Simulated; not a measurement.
# Yb2N4H8, PBE: a self-consistent calculation at fixed positions

Program: an electronic-structure code (development build), plane waves with its own PAW datasets. The cell is strained, with displaced atoms. It was generated, and needn't be a real material.

## Input

Lengths are in Å, energies in eV and positions fractional. Keys for the starting density, mixing and convergence are left out.

```yaml
crystal:
  lattice:
    - [0.074128, 5.428316, 0.075128]
    - [4.893966, 0.074128, -0.019713]
    - [2.5038, 2.675942, -5.308265]
  atoms:
    - { symbol: Yb, position: [0.991301, 0.990961, 0.004685] }
    - { symbol: Yb, position: [0.745644, 0.255082, 0.492739] }
    - { symbol: "N", position: [0.257511, 0.269565, 0.482941] }
    - { symbol: "N", position: [0.996316, 0.50477, 0.988645] }
    - { symbol: "N", position: [0.491267, 0.997776, 2.0e-05] }
    - { symbol: "N", position: [0.749762, 0.749971, 0.498857] }
    - { symbol: H, position: [0.306225, 0.457265, 0.39137] }
    - { symbol: H, position: [0.218009, 0.549025, 0.884319] }
    - { symbol: H, position: [0.299173, 0.157456, 0.388646] }
    - { symbol: H, position: [0.892416, 0.544419, 0.88778] }
    - { symbol: H, position: [0.430025, 0.101141, 0.116745] }
    - { symbol: H, position: [0.539463, 0.69607, 0.616881] }
    - { symbol: H, position: [0.434902, 0.794973, 0.119466] }
    - { symbol: H, position: [0.865033, 0.697539, 0.604604] }
kpoints:
  mp_grid: { grid: [4, 4, 4], shift: [0.0, 0.5, 0.5] }
magnetization:
  spin_polarized: false
scf:
  occupations: { method: fermi_dirac }
  lower_state_search: "off"
hamiltonian:
  pseudopotentials: { kind: paw }
  xc: pbe
basis:
  ecutwfc: 420
```

## Result

- Free energy: -29258.4285 eV per cell, -2089.8878 eV per atom (its zero depends on the PAW datasets)
- Energy extrapolated to zero smearing: -29258.3596 eV per cell
- Valence electrons: 76
- k-points at the start of the run: 32
- Spin: not polarised

Electrons near each atom are the smooth valence density's integral over a sphere (radii in Å: Yb 1.40, N 1.02, H 0.66). The spheres may overlap, only waves up to 11 Å⁻¹ are summed, and the values aren't ionic charges.

| Atom | Electrons |
|---|---|
| Yb 1 | 22.06 |
| Yb 2 | 22.06 |
| N 3 | 5.50 |
| N 4 | 5.25 |
| N 5 | 5.31 |
| N 6 | 5.22 |
| H 7 | 1.37 |
| H 8 | 0.85 |
| H 9 | 1.15 |
| H 10 | 1.03 |
| H 11 | 0.99 |
| H 12 | 0.91 |
| H 13 | 1.13 |
| H 14 | 0.90 |

Long-wave Fourier components of the smooth valence density, as its integral over the cell times exp(-iG·r), in electrons:

| h k l | d, Å | Re | Im |
|---|---|---|---|
| 0 0 1 | 5.334 | -0.05 | -1.78 |
| 1 0 0 | 4.892 | 18.1 | 19.7 |
| 1 0 1 | 4.782 | 19.9 | -18.0 |
| 0 1 1 | 4.461 | 18.3 | 18.8 |
| 0 1 0 | 4.433 | 17.2 | -17.2 |
| 1 1 1 | 3.687 | 0.01 | -0.12 |
| 1 -1 0 | 3.582 | 0.11 | -1.21 |
| 1 1 0 | 3.051 | 16.9 | 2.12 |
| 1 1 2 | 3.015 | 16.9 | 1.44 |
| 1 0 -1 | 3.013 | 18.0 | -16.8 |
| 1 -1 -1 | 3.008 | 17.0 | 0.73 |
| 1 -1 1 | 2.940 | 16.7 | -0.10 |
| 1 0 2 | 2.937 | 16.1 | 17.8 |
| 0 1 2 | 2.888 | 18.7 | -17.9 |

This state isn't known to be the ground state.
